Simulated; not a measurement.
# BaF6Nb, r2SCAN with spin-orbit coupling: a self-consistent calculation at fixed positions

Program: an electronic-structure code (development build), plane waves with its own PAW datasets. The cell is a known structure type with other elements put in, at an estimated volume. It was generated, and needn't be a real material.

## Input

Lengths are in Å, energies in eV and positions fractional. Keys for the starting density, mixing and convergence are left out.

```yaml
crystal:
  lattice:
    - [3.87076, 2.234786, 2.677615]
    - [-3.87076, 2.234786, 2.677615]
    - [0.0, -4.469572, 2.677615]
  atoms:
    - { symbol: Ba, position: [0.0, 0.0, 0.0] }
    - { symbol: F, position: [0.208, 0.5809, 0.3068] }
    - { symbol: F, position: [0.3068, 0.208, 0.5809] }
    - { symbol: F, position: [0.5809, 0.3068, 0.208] }
    - { symbol: F, position: [0.792, 0.4191, 0.6932] }
    - { symbol: F, position: [0.6932, 0.792, 0.4191] }
    - { symbol: F, position: [0.4191, 0.6932, 0.792] }
    - { symbol: Nb, position: [0.5, 0.5, 0.5], spin: 1, spin_axis: [0.74291, 0.42892, 0.51391] }
kpoints:
  mp_grid: { grid: [4, 4, 4], shift: [0.0, 0.0, 0.0] }
magnetization:
  noncollinear: true
  spin_orbit: true
scf:
  occupations: { method: fermi_dirac }
hamiltonian:
  pseudopotentials: { kind: paw_fr }
  xc: r2scan
basis:
  ecutwfc: 500
```

## Result

- Free energy: -15376.9493 eV per cell, -1922.1187 eV per atom (its zero depends on the PAW datasets)
- Energy extrapolated to zero smearing: -15376.9156 eV per cell
- Valence electrons: 65
- k-points at the start of the run: 36
- Spin: spinor wavefunctions
- Total spin moment of the cell: about (0.7, 0.4, 0.5) μB

Electrons near each atom are the smooth valence density's integral over a sphere (radii in Å: Ba 1.40, F 0.96, Nb 1.40). The spheres may overlap, only waves up to 11 Å⁻¹ are summed, and the values aren't ionic charges. The spin moments are the program's own, under a smooth weight round each atom that overlaps its neighbours', so an atom can show some of a neighbour's spin and they needn't add up to the total.

| Atom | Electrons | Spin moment (x, y, z), μB |
|---|---|---|
| Ba 1 | 7.21 | 0.01, 0.01, 0.01 |
| F 2 | 6.83 | 0.07, 0.04, 0.04 |
| F 3 | 6.83 | 0.07, 0.04, 0.05 |
| F 4 | 6.83 | 0.07, 0.04, 0.05 |
| F 5 | 6.83 | 0.07, 0.04, 0.04 |
| F 6 | 6.83 | 0.07, 0.04, 0.05 |
| F 7 | 6.83 | 0.07, 0.04, 0.05 |
| Nb 8 | 13.27 | 0.45, 0.26, 0.31 |

Long-wave Fourier components of the smooth valence density, as its integral over the cell times exp(-iG·r), in electrons:

| h k l | d, Å | Re | Im |
|---|---|---|---|
| 0 0 1 | 5.147 | -16.1 | 0.00 |
| 0 1 0 | 5.147 | -16.1 | 0.00 |
| 1 0 0 | 5.147 | -16.1 | 0.00 |
| 0 1 -1 | 3.871 | 12.7 | 0.00 |
| 1 0 -1 | 3.871 | 12.7 | 0.00 |
| 1 -1 0 | 3.871 | 12.7 | 0.00 |
| 1 1 0 | 3.446 | 11.9 | 0.00 |
| 0 1 1 | 3.446 | 11.9 | 0.00 |
| 1 0 1 | 3.446 | 11.9 | 0.00 |
| 1 1 -1 | 3.094 | -8.99 | 0.00 |
| 1 -1 1 | 3.094 | -8.99 | 0.00 |
| 1 -1 -1 | 3.094 | -9.00 | 0.00 |
| 1 1 1 | 2.678 | 22.6 | 0.00 |
| 0 0 2 | 2.574 | -2.92 | 0.00 |

This state isn't known to be the ground state.
